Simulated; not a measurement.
# Pb4Pd4O8, r2SCAN: a self-consistent calculation at fixed positions

Program: an electronic-structure code (development build), plane waves with its own PAW datasets. The cell is a slab in vacuum. It was generated, and needn't be a real material.

## Input

Lengths are in Å, energies in eV and positions fractional. Keys for the starting density, mixing and convergence are left out.

```yaml
crystal:
  lattice:
    - [4.550936, 0.0, 0.0]
    - [2.565886, 5.195092, 0.0]
    - [0.0, 0.0, 25.36335049]
  atoms:
    - { symbol: Pb, position: [0.852363, 0.915386, 0.38628846] }
    - { symbol: Pb, position: [0.175484, 0.383164, 0.56781337] }
    - { symbol: Pb, position: [0.412545, 0.674876, 0.46562448] }
    - { symbol: Pb, position: [0.705321, 0.142835, 0.64261056] }
    - { symbol: Pd, position: [0.1467, 0.294432, 0.41327764] }
    - { symbol: Pd, position: [0.355815, 0.794668, 0.61184311] }
    - { symbol: Pd, position: [0.527229, 0.572739, 0.33512923] }
    - { symbol: Pd, position: [0.764472, 0.025495, 0.51611132] }
    - { symbol: O, position: [0.786283, 0.556155, 0.39530325] }
    - { symbol: O, position: [0.061075, 0.0651, 0.58177565] }
    - { symbol: O, position: [0.426735, 0.269835, 0.3601572] }
    - { symbol: O, position: [0.7388, 0.683834, 0.54963811] }
    - { symbol: O, position: [0.560729, 0.009204, 0.44358738] }
    - { symbol: O, position: [0.762995, 0.5017, 0.63484318] }
    - { symbol: O, position: [0.924805, 0.298643, 0.48127962] }
    - { symbol: O, position: [0.175877, 0.774305, 0.66487078] }
kpoints:
  mp_grid: { grid: [5, 4, 1], shift: [0.5, 0.0, 0.0] }
magnetization:
  spin_polarized: false
scf:
  occupations: { method: fermi_dirac }
  lower_state_search: "off"
hamiltonian:
  pseudopotentials: { kind: paw }
  xc: r2scan
efield:
  axis: 3
  dipole_correction: true
basis:
  ecutwfc: 500
```

## Result

- Free energy: -80156.0822 eV per cell, -5009.7551 eV per atom (its zero depends on the PAW datasets)
- Energy extrapolated to zero smearing: -80155.9375 eV per cell
- Valence electrons: 176
- k-points at the start of the run: 11
- Spin: not polarised

Electrons near each atom are the smooth valence density's integral over a sphere (radii in Å: Pb 1.40, Pd 1.40, O 0.95). The spheres may overlap, only waves up to 11 Å⁻¹ are summed, and the values aren't ionic charges.

| Atom | Electrons |
|---|---|
| Pb 1 | 12.43 |
| Pb 2 | 12.21 |
| Pb 3 | 11.93 |
| Pb 4 | 12.09 |
| Pd 5 | 18.51 |
| Pd 6 | 19.09 |
| Pd 7 | 17.35 |
| Pd 8 | 17.27 |
| O 9 | 5.94 |
| O 10 | 5.94 |
| O 11 | 5.74 |
| O 12 | 5.67 |
| O 13 | 5.86 |
| O 14 | 5.66 |
| O 15 | 5.62 |
| O 16 | 5.88 |

Long-wave Fourier components of the smooth valence density, as the integral over the cell of the density times exp(-iG·r), in electrons:

| h k l | d, Å | Re | Im |
|---|---|---|---|
| 0 0 1 | 25.363 | -139 | -3.41 |
| 0 0 2 | 12.682 | 54.5 | 3.02 |
| 0 0 3 | 8.454 | 21.1 | 0.19 |
| 0 0 4 | 6.341 | -47.8 | -1.75 |
| 0 1 0 | 5.195 | 0.52 | 2.96 |
| 0 1 1 | 5.089 | -9.46 | 15.7 |
| 0 1 -1 | 5.089 | 0.08 | -14.7 |
| 0 0 5 | 5.073 | 28.8 | -0.57 |
| 0 1 2 | 4.807 | 21.1 | -23.4 |
| 0 1 -2 | 4.807 | 3.76 | 9.66 |
| 0 1 3 | 4.426 | -24.7 | 13.0 |
| 0 1 -3 | 4.426 | -4.90 | 4.71 |
| 1 1 0 | 4.251 | 11.2 | -7.01 |
| 0 0 6 | 4.227 | 2.66 | 3.76 |

This state isn't known to be the ground state.
